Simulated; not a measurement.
# PrHg, PBE: a self-consistent calculation at fixed positions

Program: an electronic-structure code (development build), plane waves with its own PAW datasets. The cell is strained, with displaced atoms. It was generated, and needn't be a real material.

## Input

Lengths are in Å, energies in eV and positions fractional. Keys for the starting density, mixing and convergence are left out.

```yaml
crystal:
  lattice:
    - [3.712737, -0.007444, -0.01359]
    - [-0.007444, 3.719813, 0.036667]
    - [-0.01359, 0.036667, 3.717061]
  atoms:
    - { symbol: Pr, position: [0.49229, 0.44928, 0.57256] }
    - { symbol: Hg, position: [0.984262, 0.012712, 0.007871] }
kpoints:
  mp_grid: { grid: [5, 5, 5], shift: [0.0, 0.0, 0.5] }
magnetization:
  spin_polarized: false
scf:
  occupations: { method: fermi_dirac }
  lower_state_search: "off"
hamiltonian:
  pseudopotentials: { kind: paw }
  xc: pbe
basis:
  ecutwfc: 420
```

## Result

- Free energy: -20748.0422 eV per cell, -10374.0211 eV per atom (its zero depends on the PAW datasets)
- Energy extrapolated to zero smearing: -20747.8066 eV per cell
- Valence electrons: 33
- k-points at the start of the run: 63
- Spin: not polarised

Electrons near each atom are the smooth valence density's integral over a sphere (radii in Å: Pr 1.40, Hg 1.40). The spheres may overlap, only waves up to 11 Å⁻¹ are summed, and the values aren't ionic charges.

| Atom | Electrons |
|---|---|
| Pr 1 | 10.49 |
| Hg 2 | 18.76 |

Long-wave Fourier components of the smooth valence density, as its integral over the cell times exp(-iG·r), in electrons:

| h k l | d, Å | Re | Im |
|---|---|---|---|
| 0 1 0 | 3.719 | 7.66 | -3.47 |
| 0 0 1 | 3.716 | 8.06 | 2.50 |
| 1 0 0 | 3.713 | 7.26 | 1.09 |
| 0 1 1 | 2.655 | 15.6 | -2.06 |
| 1 0 -1 | 2.636 | 14.9 | 3.83 |
| 1 -1 0 | 2.633 | 15.2 | 0.75 |
| 1 1 0 | 2.623 | 15.2 | 1.83 |
| 1 0 1 | 2.617 | 15.1 | -1.24 |
| 0 1 -1 | 2.603 | 14.1 | 2.77 |
| 1 -1 -1 | 2.168 | 5.37 | 1.38 |
| 1 1 1 | 2.152 | 5.51 | 0.01 |
| 1 1 -1 | 2.134 | 6.40 | -1.64 |
| 1 -1 1 | 2.129 | 6.12 | 3.09 |
| 0 2 0 | 1.860 | 8.23 | 0.03 |

This state isn't known to be the ground state.
